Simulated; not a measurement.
# Cl8Sm4, LDA: a self-consistent calculation at fixed positions

Program: an electronic-structure code (development build), plane waves with its own PAW datasets. The cell matches entry 1530414 of the Crystallography Open Database, at 0.976 times its volume per atom.

## Input

Lengths are in Å, energies in eV and positions fractional. Keys for the starting density, mixing and convergence are left out.

```yaml
crystal:
  lattice:
    - [8.935774, 0.0, 0.0]
    - [0.0, 7.500536, 0.0]
    - [0.0, 0.0, 4.470367]
  atoms:
    - { symbol: Cl, position: [0.832, 0.0245, 0.25] }
    - { symbol: Cl, position: [0.168, 0.9755, 0.75] }
    - { symbol: Cl, position: [0.332, 0.4755, 0.75] }
    - { symbol: Cl, position: [0.668, 0.5245, 0.25] }
    - { symbol: Cl, position: [0.4288, 0.1439, 0.25] }
    - { symbol: Cl, position: [0.5712, 0.8561, 0.75] }
    - { symbol: Cl, position: [0.9288, 0.3561, 0.75] }
    - { symbol: Cl, position: [0.0712, 0.6439, 0.25] }
    - { symbol: Sm, position: [0.11607, 0.24978, 0.25] }
    - { symbol: Sm, position: [0.88393, 0.75022, 0.75] }
    - { symbol: Sm, position: [0.61607, 0.25022, 0.75] }
    - { symbol: Sm, position: [0.38393, 0.74978, 0.25] }
kpoints:
  mp_grid: { grid: [2, 3, 4], shift: [0.5, 0.0, 0.5] }
magnetization:
  spin_polarized: false
scf:
  occupations: { method: fermi_dirac }
  lower_state_search: "off"
hamiltonian:
  pseudopotentials: { kind: paw }
  xc: lda
basis:
  ecutwfc: 420
```

## Result

- Free energy: -40555.4774 eV per cell, -3379.6231 eV per atom (its zero depends on the PAW datasets)
- Energy extrapolated to zero smearing: -40553.6767 eV per cell
- Valence electrons: 120
- k-points at the start of the run: 4
- Spin: not polarised

Electrons near each atom are the smooth valence density's integral over a sphere (radii in Å: Cl 1.28, Sm 1.40). The spheres may overlap, only waves up to 11 Å⁻¹ are summed, and the values aren't ionic charges.

| Atom | Electrons |
|---|---|
| Cl 1 | 6.18 |
| Cl 2 | 6.18 |
| Cl 3 | 6.18 |
| Cl 4 | 6.18 |
| Cl 5 | 6.24 |
| Cl 6 | 6.24 |
| Cl 7 | 6.24 |
| Cl 8 | 6.24 |
| Sm 9 | 13.69 |
| Sm 10 | 13.69 |
| Sm 11 | 13.69 |
| Sm 12 | 13.69 |

Long-wave Fourier components of the smooth valence density, as its integral over the cell times exp(-iG·r), in electrons:

| h k l | d, Å | Re | Im |
|---|---|---|---|
| 1 1 0 | 5.745 | -1.58 | 0.00 |
| 1 -1 0 | 5.745 | -1.58 | 0.00 |
| 2 0 0 | 4.468 | 7.58 | 0.00 |
| 1 0 1 | 3.998 | -20.7 | 0.00 |
| 1 0 -1 | 3.998 | 20.7 | 0.00 |
| 2 1 0 | 3.838 | -28.5 | 0.00 |
| 2 -1 0 | 3.838 | 28.5 | 0.00 |
| 0 2 0 | 3.750 | -28.9 | 0.00 |
| 1 1 1 | 3.528 | -19.1 | 0.00 |
| 1 1 -1 | 3.528 | 19.1 | 0.00 |
| 1 -1 1 | 3.528 | 19.1 | 0.00 |
| 1 -1 -1 | 3.528 | -19.1 | 0.00 |
| 1 2 0 | 3.458 | -2.80 | 0.00 |
| 1 -2 0 | 3.458 | 2.80 | 0.00 |

This state isn't known to be the ground state.
